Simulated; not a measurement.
# Bi2Ni2O6, r2SCAN: a self-consistent calculation at fixed positions

Program: an electronic-structure code (development build), plane waves with its own PAW datasets. The cell is a known structure type with other elements put in, at an estimated volume. It was generated, and needn't be a real material.

## Input

Lengths are in Å, energies in eV and positions fractional. Keys for the starting density, mixing and convergence are left out.

```yaml
crystal:
  lattice:
    - [5.61739914, 0.0, 0.0]
    - [-2.80869957, 4.86481858, 0.0]
    - [-2.80869957, 1.62160586, 4.65882006]
  atoms:
    - { symbol: Bi, position: [0.0, 0.0, 0.0] }
    - { symbol: Bi, position: [0.5, 0.5, 0.5] }
    - { symbol: Ni, position: [0.22067, 0.77933, 0.66201] }
    - { symbol: Ni, position: [0.72067, 0.27933, 0.16201] }
    - { symbol: O, position: [0.40026, 0.06504, 0.85768] }
    - { symbol: O, position: [0.93496, 0.47754, 0.85768] }
    - { symbol: O, position: [0.52246, 0.59974, 0.85768] }
    - { symbol: O, position: [0.43496, 0.09974, 0.35768] }
    - { symbol: O, position: [0.02246, 0.56504, 0.35768] }
    - { symbol: O, position: [0.90026, 0.97754, 0.35768] }
kpoints:
  mp_grid: { grid: [4, 4, 4], shift: [0.0, 0.0, 0.5] }
magnetization:
  spin_polarized: false
scf:
  occupations: { method: fermi_dirac, width: 0.1191 }
  lower_state_search: "off"
hamiltonian:
  pseudopotentials: { kind: paw }
  xc: r2scan
basis:
  ecutwfc: 500
```

## Result

- Free energy: -39918.8812 eV per cell, -3991.8881 eV per atom (its zero depends on the PAW datasets)
- Energy extrapolated to zero smearing: -39918.7780 eV per cell
- Valence electrons: 102
- k-points at the start of the run: 10
- Spin: not polarised

Electrons near each atom are the smooth valence density's integral over a sphere (radii in Å: Bi 1.40, Ni 1.38, O 0.95). The spheres may overlap, only waves up to 11 Å⁻¹ are summed, and the values aren't ionic charges.

| Atom | Electrons |
|---|---|
| Bi 1 | 12.58 |
| Bi 2 | 12.58 |
| Ni 3 | 17.78 |
| Ni 4 | 17.78 |
| O 5 | 5.62 |
| O 6 | 5.62 |
| O 7 | 5.62 |
| O 8 | 5.62 |
| O 9 | 5.62 |
| O 10 | 5.62 |

Long-wave Fourier components of the smooth valence density, as the integral over the cell of the density times exp(-iG·r), in electrons:

| h k l | d, Å | Re | Im |
|---|---|---|---|
| 1 0 -1 | 3.993 | -14.1 | 17.5 |
| 1 -1 0 | 3.993 | -14.1 | -17.5 |
| 0 1 1 | 3.993 | -14.1 | -17.5 |
| 0 1 -1 | 2.838 | 29.7 | -11.5 |
| 1 0 1 | 2.838 | 29.7 | 11.5 |
| 1 -1 -2 | 2.838 | 29.7 | -11.5 |
| 2 -1 -1 | 2.809 | 31.1 | 0.00 |
| 1 1 0 | 2.809 | 31.1 | 0.00 |
| 1 -2 -1 | 2.809 | 31.1 | 0.00 |
| 2 -1 -2 | 2.405 | 8.42 | 6.71 |
| 1 1 1 | 2.405 | 8.42 | -6.71 |
| 1 1 -1 | 2.405 | -8.42 | -6.71 |
| 1 -2 0 | 2.405 | 8.42 | -6.71 |
| 1 -2 -2 | 2.405 | -8.42 | -6.71 |

This state isn't known to be the ground state. Spin polarisation was switched off, and a magnetic state may lie much lower.
